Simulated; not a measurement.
# Pt3Se4Cs2, r2SCAN: a self-consistent calculation at fixed positions

Program: an electronic-structure code (development build), plane waves with its own PAW datasets. The cell is a known structure type with other elements put in, at an estimated volume. It was generated, and needn't be a real material.

## Input

Lengths are in Å, energies in eV and positions fractional. Keys for the starting density, mixing and convergence are left out.

```yaml
crystal:
  lattice:
    - [-5.653813, 0.0, 3.326691]
    - [5.653813, 0.0, 3.326691]
    - [0.0, 7.080282, 3.326691]
  atoms:
    - { symbol: Pt, position: [0.0, 0.0, 0.0] }
    - { symbol: Se, position: [0.719, 0.049, 0.232] }
    - { symbol: Se, position: [0.281, 0.951, 0.768] }
    - { symbol: Se, position: [0.951, 0.281, 0.768] }
    - { symbol: Se, position: [0.049, 0.719, 0.232] }
    - { symbol: Pt, position: [0.0, 0.5, 0.0] }
    - { symbol: Pt, position: [0.5, 0.0, 0.0] }
    - { symbol: Cs, position: [0.658, 0.658, 0.684] }
    - { symbol: Cs, position: [0.342, 0.342, 0.316] }
kpoints:
  mp_grid: { grid: [4, 4, 3], shift: [0.5, 0.5, 0.5] }
magnetization:
  spin_polarized: false
scf:
  occupations: { method: fermi_dirac }
  lower_state_search: "off"
hamiltonian:
  pseudopotentials: { kind: paw }
  xc: r2scan
basis:
  ecutwfc: 500
```

## Result

- Free energy: -70902.0812 eV per cell, -7878.0090 eV per atom (its zero depends on the PAW datasets)
- Energy extrapolated to zero smearing: -70902.0808 eV per cell
- Valence electrons: 136
- k-points at the start of the run: 16
- Spin: not polarised

Electrons near each atom are the smooth valence density's integral over a sphere (radii in Å: Pt 1.40, Se 1.40, Cs 1.40). The spheres may overlap, only waves up to 11 Å⁻¹ are summed, and the values aren't ionic charges.

| Atom | Electrons |
|---|---|
| Pt 1 | 17.09 |
| Se 2 | 15.15 |
| Se 3 | 15.15 |
| Se 4 | 15.15 |
| Se 5 | 15.15 |
| Pt 6 | 17.00 |
| Pt 7 | 17.00 |
| Cs 8 | 6.70 |
| Cs 9 | 6.70 |

Long-wave Fourier components of the smooth valence density, as its integral over the cell times exp(-iG·r), in electrons:

| h k l | d, Å | Re | Im |
|---|---|---|---|
| 0 0 1 | 7.080 | 50.1 | 0.00 |
| 1 -1 0 | 5.654 | -30.2 | 0.00 |
| 0 1 0 | 5.315 | 29.7 | 0.00 |
| 0 1 1 | 5.315 | 29.7 | 0.00 |
| 1 0 0 | 5.315 | 29.7 | 0.00 |
| 1 0 1 | 5.315 | 29.7 | 0.00 |
| 1 -1 1 | 4.418 | -21.0 | 0.00 |
| 1 -1 -1 | 4.418 | -21.0 | 0.00 |
| 0 1 2 | 3.644 | 6.43 | 0.00 |
| 0 1 -1 | 3.644 | 6.43 | 0.00 |
| 1 0 2 | 3.644 | 6.43 | 0.00 |
| 1 0 -1 | 3.644 | 6.43 | 0.00 |
| 0 0 2 | 3.540 | -14.7 | 0.00 |
| 1 1 1 | 3.327 | 41.4 | 0.00 |

This state isn't known to be the ground state.
